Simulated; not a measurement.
# Si2O6Rb4, a composed functional: a self-consistent calculation at fixed positions

Program: an electronic-structure code (development build), plane waves with its own PAW datasets. The cell is a known structure type with other elements put in, then strained and with its atoms displaced. It was generated, and needn't be a real material.

## Input

Lengths are in Å, energies in eV and positions fractional. Keys for the starting density, mixing and convergence are left out.

```yaml
crystal:
  lattice:
    - [0.077642, 6.777838, -0.028967]
    - [5.732135, -3.321659, 0.01559]
    - [-0.001021, 0.023145, -5.416803]
  atoms:
    - { symbol: Si, position: [0.17801, 0.017769, 0.431632] }
    - { symbol: Si, position: [0.829891, 0.997451, 0.941485] }
    - { symbol: O, position: [0.392065, 0.251984, 0.494474] }
    - { symbol: O, position: [0.586635, 0.727226, 0.017892] }
    - { symbol: O, position: [0.173713, 0.765191, 0.482555] }
    - { symbol: O, position: [0.860758, 0.263275, 0.006424] }
    - { symbol: Rb, position: [0.49365, 0.336961, 0.005073] }
    - { symbol: Rb, position: [0.49102, 0.676568, 0.509548] }
    - { symbol: Rb, position: [0.180419, 0.661876, 0.017424] }
    - { symbol: Rb, position: [0.850156, 0.358799, 0.504468] }
    - { symbol: O, position: [0.090661, 0.020369, 0.098186] }
    - { symbol: O, position: [0.902206, 0.985271, 0.615143] }
kpoints:
  mp_grid: { grid: [3, 3, 4], shift: [0.5, 0.0, 0.5] }
magnetization:
  spin_polarized: false
scf:
  occupations: { method: gaussian, width: 0.1697 }
  lower_state_search: "off"
hamiltonian:
  pseudopotentials: { kind: paw }
  xc: { exchange: r2scan, correlation: pbe }
basis:
  ecutwfc: 500
```

## Result

- Free energy: -17809.9130 eV per cell, -1484.1594 eV per atom (its zero depends on the PAW datasets)
- Energy extrapolated to zero smearing: -17809.9130 eV per cell
- Valence electrons: 80
- k-points at the start of the run: 18
- Spin: not polarised

Electrons near each atom are the smooth valence density's integral over a sphere (radii in Å: Si 1.40, O 0.95, Rb 1.40). The spheres may overlap, only waves up to 11 Å⁻¹ are summed, and the values aren't ionic charges.

| Atom | Electrons |
|---|---|
| Si 1 | 5.51 |
| Si 2 | 4.81 |
| O 3 | 5.89 |
| O 4 | 5.75 |
| O 5 | 5.82 |
| O 6 | 5.78 |
| Rb 7 | 7.61 |
| Rb 8 | 7.59 |
| Rb 9 | 7.59 |
| Rb 10 | 7.55 |
| O 11 | 5.74 |
| O 12 | 5.73 |

Long-wave Fourier components of the smooth valence density, as its integral over the cell times exp(-iG·r), in electrons:

| h k l | d, Å | Re | Im |
|---|---|---|---|
| 1 0 0 | 5.903 | 1.81 | -2.55 |
| 1 -1 0 | 5.785 | 3.18 | 1.70 |
| 0 1 0 | 5.770 | 0.75 | 0.34 |
| 0 0 1 | 5.417 | 0.43 | -1.72 |
| 1 0 1 | 4.005 | -5.46 | 3.62 |
| 1 0 -1 | 3.977 | 5.69 | 3.21 |
| 1 -1 1 | 3.969 | -2.91 | 4.85 |
| 0 1 -1 | 3.950 | -1.25 | -2.06 |
| 0 1 1 | 3.948 | -0.91 | -0.94 |
| 1 -1 -1 | 3.939 | 5.71 | 3.12 |
| 2 -1 0 | 3.388 | -24.0 | 0.72 |
| 1 1 0 | 3.379 | 20.2 | -2.95 |
| 1 -2 0 | 3.312 | 23.0 | 0.66 |
| 2 0 0 | 2.952 | 6.37 | 2.95 |

This state isn't known to be the ground state.
